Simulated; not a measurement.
# Li4Co2Sb2S8, PBE +U: a self-consistent calculation at fixed positions

Program: an electronic-structure code (development build), plane waves with its own PAW datasets. The cell is a known structure type with other elements put in, then strained and with its atoms displaced. It was generated, and needn't be a real material.

## Input

Lengths are in Å, energies in eV and positions fractional. Keys for the starting density, mixing and convergence are left out.

```yaml
crystal:
  lattice:
    - [6.408095, -0.010398, 0.060177]
    - [-0.011013, 6.803581, -0.033083]
    - [0.077006, -0.039104, 8.03519]
  atoms:
    - { symbol: Li, position: [0.305134, 0.162343, 0.45011] }
    - { symbol: Li, position: [0.804652, 0.839938, 0.942898] }
    - { symbol: Li, position: [0.302103, 0.662934, 0.206522] }
    - { symbol: Li, position: [0.816219, 0.341744, 0.698721] }
    - { symbol: Co, position: [0.791425, 0.332065, 0.214986], spin: 3.0 }
    - { symbol: Co, position: [0.30161, 0.680952, 0.710259], spin: -3.0 }
    - { symbol: Sb, position: [0.298627, 0.164209, 0.953349] }
    - { symbol: Sb, position: [0.802667, 0.826234, 0.462797] }
    - { symbol: S, position: [0.430048, 0.320574, 0.206695] }
    - { symbol: S, position: [0.939747, 0.667759, 0.687926] }
    - { symbol: S, position: [0.929996, 0.183659, 0.961424] }
    - { symbol: S, position: [0.431281, 0.823651, 0.450294] }
    - { symbol: S, position: [0.42076, 0.835907, 0.955888] }
    - { symbol: S, position: [0.914894, 0.154836, 0.446221] }
    - { symbol: S, position: [0.424939, 0.337401, 0.713271] }
    - { symbol: S, position: [0.924102, 0.663482, 0.206343] }
  symmetry: { detect: false, time_reversal: true }
kpoints:
  mp_grid: { grid: [3, 3, 3], shift: [0.5, 0.0, 0.5] }
magnetization:
  spin_polarized: true
scf:
  occupations: { method: fermi_dirac }
  lower_state_search: "off"
hamiltonian:
  pseudopotentials: { kind: paw }
  xc: pbe
  hubbard:
    projectors: all-electron-ortho-atomic
    sites: [{ species: Co, l: d, u: 4.65, j: 0.58 }]
basis:
  ecutwfc: 420
```

## Result

- Free energy: -31263.2544 eV per cell, -1953.9534 eV per atom (its zero depends on the PAW datasets)
- Energy extrapolated to zero smearing: -31263.2493 eV per cell
- Valence electrons: 124
- k-points at the start of the run: 14
- Spin: collinear
- Total spin moment of the cell: about 0.0 μB

Electrons near each atom are the smooth valence density's integral over a sphere (radii in Å: Li 1.40, Co 1.39, Sb 1.40, S 1.32). The spheres may overlap, only waves up to 11 Å⁻¹ are summed, and the values aren't ionic charges. The spin moments are the program's own, from other spheres that don't overlap.

| Atom | Electrons | Spin moment, μB |
|---|---|---|
| Li 1 | 2.81 | 0.00 |
| Li 2 | 2.72 | 0.00 |
| Li 3 | 2.85 | 0.00 |
| Li 4 | 2.82 | 0.00 |
| Co 5 | 16.40 | 1.84 |
| Co 6 | 16.36 | -1.84 |
| Sb 7 | 13.19 | 0.00 |
| Sb 8 | 13.26 | 0.00 |
| S 9 | 5.37 | 0.00 |
| S 10 | 5.45 | 0.00 |
| S 11 | 5.38 | 0.00 |
| S 12 | 5.38 | -0.01 |
| S 13 | 5.39 | 0.00 |
| S 14 | 5.40 | 0.01 |
| S 15 | 5.34 | 0.00 |
| S 16 | 5.34 | 0.00 |

Long-wave Fourier components of the smooth valence density, as its integral over the cell times exp(-iG·r), in electrons:

| h k l | d, Å | Re | Im |
|---|---|---|---|
| 0 0 1 | 8.034 | -0.99 | -0.13 |
| 0 1 0 | 6.803 | -1.89 | 0.86 |
| 1 0 0 | 6.407 | -0.42 | 0.03 |
| 0 1 -1 | 5.217 | 18.8 | -23.8 |
| 0 1 1 | 5.167 | -17.9 | -21.8 |
| 1 0 1 | 5.056 | 24.7 | -21.1 |
| 1 0 -1 | 4.964 | -33.4 | -4.50 |
| 1 -1 0 | 4.672 | -6.92 | -0.31 |
| 1 1 0 | 4.657 | 6.15 | -2.84 |
| 1 -1 1 | 4.075 | -12.4 | -7.25 |
| 1 1 1 | 4.042 | -10.9 | -8.94 |
| 0 0 2 | 4.017 | -7.24 | -1.92 |
| 1 1 -1 | 4.017 | 4.31 | -12.9 |
| 1 -1 -1 | 4.003 | 5.66 | -12.5 |

This state isn't known to be the ground state.
